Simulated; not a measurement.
# P2Cs2H4O8, a composed functional: a self-consistent calculation at fixed positions

Program: an electronic-structure code (development build), plane waves with its own PAW datasets. The cell is a known structure type with other elements put in, at an estimated volume, with no exact symmetry. It was generated, and needn't be a real material.

## Input

Lengths are in Å, energies in eV and positions fractional. Keys for the starting density, mixing and convergence are left out.

```yaml
crystal:
  lattice:
    - [6.29919963, 0.01136872, 4.40475327]
    - [0.00814684, 6.32355455, 0.00445261]
    - [-1.71914877, 0.00119247, 4.54419227]
  atoms:
    - { symbol: P, position: [0.242565, 0.759507, 0.273922] }
    - { symbol: P, position: [0.751831, 0.262284, 0.703551] }
    - { symbol: Cs, position: [0.252261, 0.229844, 0.782344] }
    - { symbol: Cs, position: [0.733735, 0.748921, 0.214472] }
    - { symbol: H, position: [0.418745, 0.751063, 0.771837] }
    - { symbol: H, position: [0.583473, 0.224611, 0.201869] }
    - { symbol: O, position: [0.403079, 0.750651, 0.995227] }
    - { symbol: O, position: [0.594688, 0.246801, 0.02817] }
    - { symbol: O, position: [0.335852, 0.743343, 0.536021] }
    - { symbol: O, position: [0.663147, 0.251894, 0.465291] }
    - { symbol: H, position: [0.99502, 0.490699, 0.477965] }
    - { symbol: H, position: [0.005968, 0.001643, 0.506755] }
    - { symbol: O, position: [0.135622, 0.535844, 0.27296] }
    - { symbol: O, position: [0.872774, 0.057741, 0.698889] }
    - { symbol: O, position: [0.859874, 0.457167, 0.739952] }
    - { symbol: O, position: [0.129839, 0.951646, 0.296295] }
kpoints:
  mp_grid: { grid: [3, 3, 4], shift: [0.0, 0.0, 0.5] }
magnetization:
  spin_polarized: false
scf:
  occupations: { method: fermi_dirac }
  lower_state_search: "off"
hamiltonian:
  pseudopotentials: { kind: paw }
  xc: { exchange: { pbe: 0.67, rpbe: 0.33 }, correlation: pbe }
basis:
  ecutwfc: 420
```

## Result

- Free energy: -17475.2069 eV per cell, -1092.2004 eV per atom (its zero depends on the PAW datasets)
- Energy extrapolated to zero smearing: -17475.2069 eV per cell
- Valence electrons: 80
- k-points at the start of the run: 18
- Spin: not polarised

Electrons near each atom are the smooth valence density's integral over a sphere (radii in Å: P 1.39, Cs 1.40, H 0.66, O 0.95). The spheres may overlap, only waves up to 11 Å⁻¹ are summed, and the values aren't ionic charges.

| Atom | Electrons |
|---|---|
| P 1 | 8.98 |
| P 2 | 9.07 |
| Cs 3 | 6.71 |
| Cs 4 | 6.71 |
| H 5 | 0.85 |
| H 6 | 1.47 |
| O 7 | 5.96 |
| O 8 | 6.05 |
| O 9 | 5.82 |
| O 10 | 5.93 |
| H 11 | 0.58 |
| H 12 | 0.72 |
| O 13 | 5.79 |
| O 14 | 5.88 |
| O 15 | 5.88 |
| O 16 | 5.99 |

Long-wave Fourier components of the smooth valence density, as its integral over the cell times exp(-iG·r), in electrons:

| h k l | d, Å | Re | Im |
|---|---|---|---|
| 1 0 0 | 7.450 | -0.46 | -0.05 |
| 0 1 0 | 6.324 | 0.39 | -0.60 |
| 1 1 0 | 4.828 | 15.9 | -1.80 |
| 1 -1 0 | 4.814 | -15.4 | -0.40 |
| 0 0 1 | 4.709 | -4.23 | -0.84 |
| 1 0 1 | 4.514 | -15.3 | 0.85 |
| 0 1 -1 | 3.777 | -15.5 | 0.25 |
| 0 1 1 | 3.776 | 12.8 | 0.59 |
| 2 0 0 | 3.725 | -14.4 | -0.90 |
| 1 1 1 | 3.676 | -0.23 | -0.20 |
| 1 -1 1 | 3.671 | -0.25 | -0.18 |
| 1 0 -1 | 3.601 | 0.07 | -0.85 |
| 2 0 1 | 3.350 | -16.8 | -0.38 |
| 2 1 0 | 3.214 | -10.8 | -0.43 |

This state isn't known to be the ground state.
